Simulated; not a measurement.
# Pd2H8Rb4, PBE: a self-consistent calculation at fixed positions

Program: an electronic-structure code (development build), plane waves with its own PAW datasets. The cell is strained, with displaced atoms. It was generated, and needn't be a real material.

## Input

Lengths are in Å, energies in eV and positions fractional. Keys for the starting density, mixing and convergence are left out.

```yaml
crystal:
  lattice:
    - [5.752883, 0.036431, 0.028111]
    - [0.036431, 5.769433, -0.025858]
    - [0.040983, -0.037698, 8.250046]
  atoms:
    - { symbol: Pd, position: [0.982773, 0.966452, 0.019848] }
    - { symbol: Pd, position: [0.524689, 0.523044, 0.508911] }
    - { symbol: H, position: [0.228159, 0.192806, 0.995528] }
    - { symbol: H, position: [0.296313, 0.702572, 0.509221] }
    - { symbol: H, position: [0.800976, 0.815144, 0.993851] }
    - { symbol: H, position: [0.714534, 0.312064, 0.512809] }
    - { symbol: H, position: [0.994498, 0.011473, 0.214373] }
    - { symbol: H, position: [0.458766, 0.450783, 0.705198] }
    - { symbol: H, position: [0.435686, 0.51596, 0.297369] }
    - { symbol: H, position: [0.019676, 0.993842, 0.816092] }
    - { symbol: Rb, position: [0.974103, 0.509595, 0.244118] }
    - { symbol: Rb, position: [0.984015, 0.51463, 0.756724] }
    - { symbol: Rb, position: [0.523061, 0.009517, 0.261316] }
    - { symbol: Rb, position: [0.511043, 0.026976, 0.753478] }
kpoints:
  mp_grid: { grid: [3, 3, 3], shift: [0.0, 0.5, 0.5] }
magnetization:
  spin_polarized: false
scf:
  occupations: { method: fermi_dirac }
  lower_state_search: "off"
hamiltonian:
  pseudopotentials: { kind: paw }
  xc: pbe
basis:
  ecutwfc: 420
```

## Result

- Free energy: -27144.0544 eV per cell, -1938.8610 eV per atom (its zero depends on the PAW datasets)
- Energy extrapolated to zero smearing: -27144.0544 eV per cell
- Valence electrons: 80
- k-points at the start of the run: 14
- Spin: not polarised

Electrons near each atom are the smooth valence density's integral over a sphere (radii in Å: Pd 1.40, H 0.66, Rb 1.40). The spheres may overlap, only waves up to 11 Å⁻¹ are summed, and the values aren't ionic charges.

| Atom | Electrons |
|---|---|
| Pd 1 | 17.77 |
| Pd 2 | 17.56 |
| H 3 | 0.61 |
| H 4 | 0.67 |
| H 5 | 0.88 |
| H 6 | 0.70 |
| H 7 | 0.70 |
| H 8 | 0.65 |
| H 9 | 0.62 |
| H 10 | 0.66 |
| Rb 11 | 7.48 |
| Rb 12 | 7.48 |
| Rb 13 | 7.48 |
| Rb 14 | 7.48 |

Long-wave Fourier components of the smooth valence density, as its integral over the cell times exp(-iG·r), in electrons:

| h k l | d, Å | Re | Im |
|---|---|---|---|
| 0 0 1 | 8.249 | 0.20 | -1.04 |
| 0 1 0 | 5.769 | -0.15 | 4.86 |
| 1 0 0 | 5.752 | 0.08 | 6.74 |
| 0 1 -1 | 4.748 | 30.1 | 3.76 |
| 1 0 1 | 4.741 | 33.3 | -3.49 |
| 0 1 1 | 4.707 | 32.0 | -1.76 |
| 1 0 -1 | 4.697 | 31.4 | 2.17 |
| 0 0 2 | 4.125 | 5.43 | -3.81 |
| 1 1 0 | 4.099 | 8.08 | 2.83 |
| 1 -1 0 | 4.048 | 9.37 | -3.81 |
| 1 1 1 | 3.672 | -3.44 | 7.26 |
| 1 1 -1 | 3.670 | -3.33 | 9.09 |
| 1 -1 1 | 3.653 | 4.19 | -2.50 |
| 1 -1 -1 | 3.615 | 1.66 | -0.56 |

This state isn't known to be the ground state.
